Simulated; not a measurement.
# NdO2Ir, a composed functional: a self-consistent calculation at fixed positions

Program: an electronic-structure code (development build), plane waves with its own PAW datasets. The cell is a known structure type with other elements put in, at an estimated volume. It was generated, and needn't be a real material.

## Input

Lengths are in Å, energies in eV and positions fractional. Keys for the starting density, mixing and convergence are left out.

```yaml
crystal:
  lattice:
    - [4.01837133, 0.0, 0.0]
    - [0.0, 4.01837133, 0.0]
    - [0.0, 0.0, 3.36264943]
  atoms:
    - { symbol: Nd, position: [0.5, 0.5, 0.5] }
    - { symbol: O, position: [0.5, 0.0, 0.0] }
    - { symbol: O, position: [0.0, 0.5, 0.0] }
    - { symbol: Ir, position: [0.0, 0.0, 0.0] }
kpoints:
  mp_grid: { grid: [5, 5, 5], shift: [0.0, 0.0, 0.0] }
magnetization:
  spin_polarized: false
scf:
  occupations: { method: methfessel_paxton, width: 0.1298 }
  lower_state_search: "off"
hamiltonian:
  pseudopotentials: { kind: paw }
  xc: { exchange: { rpbe: 0.37, rpw86: 0.63 }, correlation: lyp }
basis:
  ecutwfc: 420
```

## Result

- Free energy: -20485.3094 eV per cell, -5121.3273 eV per atom (its zero depends on the PAW datasets)
- Energy extrapolated to zero smearing: -20485.3039 eV per cell
- Valence electrons: 43
- k-points at the start of the run: 18
- Spin: not polarised

Electrons near each atom are the smooth valence density's integral over a sphere (radii in Å: Nd 1.40, O 0.95, Ir 1.40). The spheres may overlap, only waves up to 11 Å⁻¹ are summed, and the values aren't ionic charges.

| Atom | Electrons |
|---|---|
| Nd 1 | 11.56 |
| O 2 | 5.79 |
| O 3 | 5.79 |
| Ir 4 | 16.34 |

Long-wave Fourier components of the smooth valence density, as its integral over the cell times exp(-iG·r), in electrons:

| h k l | d, Å | Re | Im |
|---|---|---|---|
| 0 1 0 | 4.018 | 3.65 | 0.00 |
| 1 0 0 | 4.018 | 3.65 | 0.00 |
| 0 0 1 | 3.363 | 12.8 | 0.00 |
| 1 1 0 | 2.841 | 7.05 | 0.00 |
| 1 -1 0 | 2.841 | 7.05 | 0.00 |
| 0 1 1 | 2.579 | 13.6 | 0.00 |
| 0 1 -1 | 2.579 | 13.6 | 0.00 |
| 1 0 1 | 2.579 | 13.6 | 0.00 |
| 1 0 -1 | 2.579 | 13.6 | 0.00 |
| 1 1 1 | 2.170 | -4.08 | 0.00 |
| 1 1 -1 | 2.170 | -4.08 | 0.00 |
| 1 -1 1 | 2.170 | -4.08 | 0.00 |
| 1 -1 -1 | 2.170 | -4.08 | 0.00 |
| 0 2 0 | 2.009 | 15.3 | 0.00 |

A later search on this cell and these settings reached a state 9.0 meV per atom lower, so the state above isn't the ground state.
